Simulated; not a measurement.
# Bi2V2O8, PBE +U: a self-consistent calculation at fixed positions

Program: an electronic-structure code (development build), plane waves with its own PAW datasets. The cell matches entry 9013436 of the Crystallography Open Database, at 1.045 times its volume per atom.

## Input

Lengths are in Å, energies in eV and positions fractional. Keys for the starting density, mixing and convergence are left out.

```yaml
crystal:
  lattice:
    - [-2.663373, 2.57941645, 5.93921078]
    - [2.663373, -2.57941645, 5.93921078]
    - [2.62789897, 2.57941645, -5.93921078]
  atoms:
    - { symbol: Bi, position: [0.8863, 0.6363, 0.25] }
    - { symbol: Bi, position: [0.1137, 0.3637, 0.75] }
    - { symbol: V, position: [0.389, 0.139, 0.25] }
    - { symbol: V, position: [0.611, 0.861, 0.75] }
    - { symbol: O, position: [0.7201, 0.3617, 0.6612] }
    - { symbol: O, position: [0.2005, 0.0589, 0.8388] }
    - { symbol: O, position: [0.2799, 0.6383, 0.3388] }
    - { symbol: O, position: [0.7995, 0.9411, 0.1612] }
    - { symbol: O, position: [0.8287, 0.7108, 0.6433] }
    - { symbol: O, position: [0.5675, 0.1854, 0.8567] }
    - { symbol: O, position: [0.1713, 0.2892, 0.3567] }
    - { symbol: O, position: [0.4325, 0.8146, 0.1433] }
kpoints:
  mp_grid: { grid: [4, 4, 5], shift: [0.0, 0.5, 0.0] }
magnetization:
  spin_polarized: true
scf:
  occupations: { method: fermi_dirac }
hamiltonian:
  pseudopotentials: { kind: paw }
  xc: pbe
  hubbard:
    projectors: all-electron-ortho-atomic
    sites: [{ species: V, l: d, u_eff: 6.29 }]
basis:
  ecutwfc: 420
```

## Result

- Free energy: -35147.0446 eV per cell, -2928.9204 eV per atom (its zero depends on the PAW datasets)
- Energy extrapolated to zero smearing: -35147.0446 eV per cell
- Valence electrons: 104
- k-points at the start of the run: 40
- Spin: collinear, with every site's spin moment under 0.01 μB

Electrons near each atom are the smooth valence density's integral over a sphere (radii in Å: Bi 1.40, V 1.40, O 0.95). The spheres may overlap, only waves up to 11 Å⁻¹ are summed, and the values aren't ionic charges.

| Atom | Electrons |
|---|---|
| Bi 1 | 12.49 |
| Bi 2 | 12.49 |
| V 3 | 13.95 |
| V 4 | 13.95 |
| O 5 | 5.73 |
| O 6 | 5.73 |
| O 7 | 5.73 |
| O 8 | 5.73 |
| O 9 | 5.63 |
| O 10 | 5.63 |
| O 11 | 5.63 |
| O 12 | 5.63 |

Long-wave Fourier components of the smooth valence density, as its integral over the cell times exp(-iG·r), in electrons:

| h k l | d, Å | Re | Im |
|---|---|---|---|
| 1 1 -1 | 5.939 | -9.06 | 0.00 |
| 0 1 0 | 4.833 | 3.59 | 0.00 |
| 1 0 -1 | 4.833 | 3.59 | 0.00 |
| 0 1 -1 | 4.732 | 2.63 | 0.00 |
| 1 0 0 | 4.732 | -2.63 | 0.00 |
| 1 2 -1 | 3.170 | -7.21 | 0.00 |
| 2 1 -2 | 3.170 | -7.21 | 0.00 |
| 0 2 -1 | 3.144 | 31.8 | 0.00 |
| 2 0 -1 | 3.144 | -31.8 | 0.00 |
| 1 2 -2 | 3.141 | 10.8 | 0.00 |
| 2 1 -1 | 3.141 | -10.8 | 0.00 |
| 1 1 0 | 3.129 | -33.7 | 0.00 |
| 1 1 -2 | 3.129 | 33.7 | 0.00 |
| 2 2 -2 | 2.970 | -15.7 | 0.00 |

This state isn't known to be the ground state.
